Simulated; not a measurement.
# CoSr11S12, r2SCAN: a self-consistent calculation at fixed positions

Program: an electronic-structure code (development build), plane waves with its own PAW datasets. The cell is a crystal's, with a point defect. It was generated, and needn't be a real material.

## Input

Lengths are in Å, energies in eV and positions fractional. Keys for the starting density, mixing and convergence are left out.

```yaml
crystal:
  lattice:
    - [0.0, 6.03616135, 6.03616135]
    - [6.03616135, 0.0, 6.03616135]
    - [9.05424203, 9.05424203, 0.0]
  atoms:
    - { symbol: Co, position: [0.0, 0.0, 0.0], spin: 3.0 }
    - { symbol: Sr, position: [0.0, 0.0, 0.333333333] }
    - { symbol: Sr, position: [0.0, 0.0, 0.666666667] }
    - { symbol: Sr, position: [0.0, 0.5, 0.0] }
    - { symbol: Sr, position: [0.0, 0.5, 0.333333333] }
    - { symbol: Sr, position: [0.0, 0.5, 0.666666667] }
    - { symbol: Sr, position: [0.5, 0.0, 0.0] }
    - { symbol: Sr, position: [0.5, 0.0, 0.333333333] }
    - { symbol: Sr, position: [0.5, 0.0, 0.666666667] }
    - { symbol: Sr, position: [0.5, 0.5, 0.0] }
    - { symbol: Sr, position: [0.5, 0.5, 0.333333333] }
    - { symbol: Sr, position: [0.5, 0.5, 0.666666667] }
    - { symbol: S, position: [0.25, 0.25, 0.166666667] }
    - { symbol: S, position: [0.25, 0.25, 0.5] }
    - { symbol: S, position: [0.25, 0.25, 0.833333333] }
    - { symbol: S, position: [0.25, 0.75, 0.166666667] }
    - { symbol: S, position: [0.25, 0.75, 0.5] }
    - { symbol: S, position: [0.25, 0.75, 0.833333333] }
    - { symbol: S, position: [0.75, 0.25, 0.166666667] }
    - { symbol: S, position: [0.75, 0.25, 0.5] }
    - { symbol: S, position: [0.75, 0.25, 0.833333333] }
    - { symbol: S, position: [0.75, 0.75, 0.166666667] }
    - { symbol: S, position: [0.75, 0.75, 0.5] }
    - { symbol: S, position: [0.75, 0.75, 0.833333333] }
kpoints:
  mp_grid: { grid: [3, 3, 2], shift: [0.5, 0.5, 0.5] }
magnetization:
  spin_polarized: true
scf:
  occupations: { method: fermi_dirac }
hamiltonian:
  pseudopotentials: { kind: paw }
  xc: r2scan
basis:
  ecutwfc: 500
```

## Result

- Free energy: -55160.3441 eV per cell, -2298.3477 eV per atom (its zero depends on the PAW datasets)
- Energy extrapolated to zero smearing: -55160.3427 eV per cell
- Valence electrons: 199
- k-points at the start of the run: 6
- Spin: collinear
- Total spin moment of the cell: about 3.0 μB

Electrons near each atom are the smooth valence density's integral over a sphere (radii in Å: Co 1.39, Sr 1.40, S 1.32). The spheres may overlap, only waves up to 11 Å⁻¹ are summed, and the values aren't ionic charges. The spin moments are the program's own, from other spheres that don't overlap.

| Atom | Electrons | Spin moment, μB |
|---|---|---|
| Co 1 | 15.44 | 2.69 |
| Sr 2 | 8.02 | 0.00 |
| Sr 3 | 8.02 | 0.00 |
| Sr 4 | 8.01 | 0.00 |
| Sr 5 | 8.02 | 0.00 |
| Sr 6 | 8.02 | 0.00 |
| Sr 7 | 8.01 | 0.00 |
| Sr 8 | 8.02 | 0.00 |
| Sr 9 | 8.02 | 0.00 |
| Sr 10 | 8.02 | 0.00 |
| Sr 11 | 8.02 | 0.01 |
| Sr 12 | 8.02 | 0.01 |
| S 13 | 5.39 | 0.00 |
| S 14 | 5.39 | 0.00 |
| S 15 | 5.34 | 0.04 |
| S 16 | 5.33 | 0.04 |
| S 17 | 5.39 | 0.00 |
| S 18 | 5.33 | 0.04 |
| S 19 | 5.33 | 0.04 |
| S 20 | 5.39 | 0.00 |
| S 21 | 5.33 | 0.04 |
| S 22 | 5.34 | 0.04 |
| S 23 | 5.39 | 0.00 |
| S 24 | 5.39 | 0.00 |

Long-wave Fourier components of the smooth valence density, as its integral over the cell times exp(-iG·r), in electrons:

| h k l | d, Å | Re | Im |
|---|---|---|---|
| 0 0 1 | 10.455 | 7.26 | 0.00 |
| 1 1 1 | 7.393 | 7.44 | 0.00 |
| 0 1 1 | 6.970 | 7.44 | 0.00 |
| 1 0 1 | 6.970 | 7.44 | 0.00 |
| 0 1 0 | 6.970 | 7.49 | 0.00 |
| 1 0 0 | 6.970 | 7.49 | 0.00 |
| 1 1 2 | 6.036 | 7.59 | 0.00 |
| 1 1 0 | 6.036 | 7.49 | 0.00 |
| 0 0 2 | 5.228 | 7.70 | 0.00 |
| 0 1 2 | 5.071 | 7.60 | 0.00 |
| 1 0 2 | 5.071 | 7.60 | 0.00 |
| 0 1 -1 | 5.071 | 7.69 | 0.00 |
| 1 0 -1 | 5.071 | 7.69 | 0.00 |
| 1 1 3 | 4.268 | 7.76 | 0.00 |

This state isn't known to be the ground state.
